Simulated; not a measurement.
# Sn2Ca6H4, r2SCAN: a self-consistent calculation at fixed positions

Program: an electronic-structure code (development build), plane waves with its own PAW datasets. The cell is strained, with displaced atoms. It was generated, and needn't be a real material.

## Input

Lengths are in Å, energies in eV and positions fractional. Keys for the starting density, mixing and convergence are left out.

```yaml
crystal:
  lattice:
    - [4.211648, 5.469919, 0.028355]
    - [4.353322, -5.580382, -0.012885]
    - [-0.009109, -0.018932, -5.275804]
  atoms:
    - { symbol: Sn, position: [0.683925, 0.30785, 0.765169] }
    - { symbol: Sn, position: [0.300142, 0.689992, 0.252664] }
    - { symbol: Ca, position: [0.102463, 0.896256, 0.751486] }
    - { symbol: Ca, position: [0.887954, 0.120754, 0.266389] }
    - { symbol: Ca, position: [0.585357, 0.803378, 0.755423] }
    - { symbol: Ca, position: [0.405786, 0.191516, 0.250833] }
    - { symbol: Ca, position: [0.81937, 0.59101, 0.251114] }
    - { symbol: Ca, position: [0.184926, 0.410455, 0.759854] }
    - { symbol: H, position: [0.141467, 0.140542, 0.989947] }
    - { symbol: H, position: [0.848136, 0.847129, 0.497985] }
    - { symbol: H, position: [0.851375, 0.852995, 0.008174] }
    - { symbol: H, position: [0.135004, 0.135271, 0.509237] }
kpoints:
  mp_grid: { grid: [3, 3, 4], shift: [0.0, 0.5, 0.0] }
magnetization:
  spin_polarized: false
scf:
  occupations: { method: fermi_dirac }
  lower_state_search: "off"
hamiltonian:
  pseudopotentials: { kind: paw }
  xc: r2scan
basis:
  ecutwfc: 500
```

## Result

- Free energy: -23079.7790 eV per cell, -1923.3149 eV per atom (its zero depends on the PAW datasets)
- Energy extrapolated to zero smearing: -23079.7736 eV per cell
- Valence electrons: 92
- k-points at the start of the run: 19
- Spin: not polarised

Electrons near each atom are the smooth valence density's integral over a sphere (radii in Å: Sn 1.40, Ca 1.40, H 0.66). The spheres may overlap, only waves up to 11 Å⁻¹ are summed, and the values aren't ionic charges.

| Atom | Electrons |
|---|---|
| Sn 1 | 12.34 |
| Sn 2 | 12.34 |
| Ca 3 | 8.53 |
| Ca 4 | 8.47 |
| Ca 5 | 8.43 |
| Ca 6 | 8.43 |
| Ca 7 | 8.44 |
| Ca 8 | 8.43 |
| H 9 | 0.71 |
| H 10 | 0.71 |
| H 11 | 0.71 |
| H 12 | 0.72 |

Long-wave Fourier components of the smooth valence density, as its integral over the cell times exp(-iG·r), in electrons:

| h k l | d, Å | Re | Im |
|---|---|---|---|
| 0 1 0 | 6.854 | -2.16 | -0.49 |
| 1 0 0 | 6.685 | -0.55 | -0.45 |
| 1 -1 0 | 5.524 | -4.89 | -0.50 |
| 0 0 1 | 5.276 | 0.85 | 0.03 |
| 1 1 0 | 4.281 | 11.4 | 0.53 |
| 0 1 1 | 4.184 | 3.95 | -0.11 |
| 0 1 -1 | 4.177 | -5.99 | -1.09 |
| 1 0 -1 | 4.156 | 4.46 | 1.24 |
| 1 0 1 | 4.127 | -6.20 | -0.76 |
| 1 -1 -1 | 3.829 | -0.60 | -2.51 |
| 1 -1 1 | 3.801 | -0.42 | 0.92 |
| 0 2 0 | 3.427 | -16.6 | -0.80 |
| 1 -2 0 | 3.415 | 16.7 | -0.35 |
| 2 -1 0 | 3.352 | 15.7 | 0.32 |

This state isn't known to be the ground state.
